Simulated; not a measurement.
# Ni4O8H8, PBE +U: a self-consistent calculation at fixed positions

Program: an electronic-structure code (development build), plane waves with its own PAW datasets. The cell is a known structure type with other elements put in, at an estimated volume. It was generated, and needn't be a real material.

## Input

Lengths are in Å, energies in eV and positions fractional. Keys for the starting density, mixing and convergence are left out.

```yaml
crystal:
  lattice:
    - [2.91488305, 0.0, -5.19893835]
    - [1.45744203, -5.2386005, 0.0]
    - [2.91488305, 0.0, 5.19893835]
  atoms:
    - { symbol: Ni, position: [0.466, 0.636, 0.716], spin: 2.0 }
    - { symbol: Ni, position: [0.966, 0.636, 0.216], spin: -2.0 }
    - { symbol: Ni, position: [0.034, 0.364, 0.784], spin: 2.0 }
    - { symbol: Ni, position: [0.534, 0.364, 0.284], spin: -2.0 }
    - { symbol: O, position: [0.15245, 0.8834, 0.40585] }
    - { symbol: O, position: [0.65245, 0.8834, 0.90585] }
    - { symbol: O, position: [0.34415, 0.1166, 0.09755] }
    - { symbol: O, position: [0.84415, 0.1166, 0.59755] }
    - { symbol: O, position: [0.30135, 0.4012, 0.49805] }
    - { symbol: O, position: [0.80135, 0.4012, 0.99805] }
    - { symbol: O, position: [0.25195, 0.5988, 0.94865] }
    - { symbol: O, position: [0.75195, 0.5988, 0.44865] }
    - { symbol: H, position: [0.047, 0.9884, 0.4588] }
    - { symbol: H, position: [0.547, 0.9884, 0.9588] }
    - { symbol: H, position: [0.2912, 0.0116, 0.203] }
    - { symbol: H, position: [0.7912, 0.0116, 0.703] }
    - { symbol: H, position: [0.35435, 0.1998, 0.54575] }
    - { symbol: H, position: [0.85435, 0.1998, 0.04575] }
    - { symbol: H, position: [0.20425, 0.8002, 0.89565] }
    - { symbol: H, position: [0.70425, 0.8002, 0.39565] }
kpoints:
  mp_grid: { grid: [4, 4, 4], shift: [0.0, 0.0, 0.0] }
magnetization:
  spin_polarized: true
scf:
  occupations: { method: tetrahedron }
hamiltonian:
  pseudopotentials: { kind: paw }
  xc: pbe
  hubbard:
    projectors: all-electron-ortho-atomic
    sites: [{ species: Ni, l: d, u_eff: 2.72 }]
basis:
  ecutwfc: 420
```

## Result

- Free energy: -28017.9167 eV per cell, -1400.8958 eV per atom (its zero depends on the PAW datasets)
- Valence electrons: 128
- k-points at the start of the run: 36
- Spin: collinear
- Total spin moment of the cell: about 0.0 μB

Electrons near each atom are the smooth valence density's integral over a sphere (radii in Å: Ni 1.38, O 0.95, H 0.66). The spheres may overlap, only waves up to 11 Å⁻¹ are summed, and the values aren't ionic charges. The spin moments are the program's own, from other spheres that don't overlap.

| Atom | Electrons | Spin moment, μB |
|---|---|---|
| Ni 1 | 17.90 | 1.57 |
| Ni 2 | 17.90 | -1.57 |
| Ni 3 | 17.90 | 1.57 |
| Ni 4 | 17.90 | -1.57 |
| O 5 | 5.88 | 0.00 |
| O 6 | 5.88 | 0.00 |
| O 7 | 5.88 | 0.00 |
| O 8 | 5.88 | 0.00 |
| O 9 | 5.81 | -0.03 |
| O 10 | 5.81 | 0.03 |
| O 11 | 5.81 | 0.02 |
| O 12 | 5.81 | -0.02 |
| H 13 | 1.00 | 0.00 |
| H 14 | 1.00 | 0.00 |
| H 15 | 1.00 | 0.00 |
| H 16 | 1.00 | 0.00 |
| H 17 | 0.85 | 0.00 |
| H 18 | 0.85 | 0.00 |
| H 19 | 0.85 | 0.00 |
| H 20 | 0.85 | 0.00 |

Long-wave Fourier components of the smooth valence density, as its integral over the cell times exp(-iG·r), in electrons:

| h k l | d, Å | Re | Im |
|---|---|---|---|
| 0 1 0 | 5.239 | -39.7 | 0.00 |
| 1 1 -1 | 3.690 | -44.4 | -5.29 |
| 1 -1 -1 | 3.690 | 44.4 | 5.28 |
| 1 1 1 | 2.808 | 10.2 | 0.00 |
| 1 0 1 | 2.808 | 10.2 | 0.00 |
| 0 2 0 | 2.619 | 0.49 | 0.00 |
| 2 0 -2 | 2.599 | -79.7 | 8.80 |
| 0 1 2 | 2.471 | 24.0 | -4.98 |
| 2 1 0 | 2.471 | -24.0 | -4.98 |
| 0 0 2 | 2.471 | -24.0 | 4.98 |
| 2 0 0 | 2.471 | 24.0 | 4.98 |
| 1 2 -1 | 2.339 | 19.3 | 3.77 |
| 1 -2 -1 | 2.339 | -19.3 | -3.77 |
| 2 1 -2 | 2.329 | 29.5 | -8.78 |

This state isn't known to be the ground state.
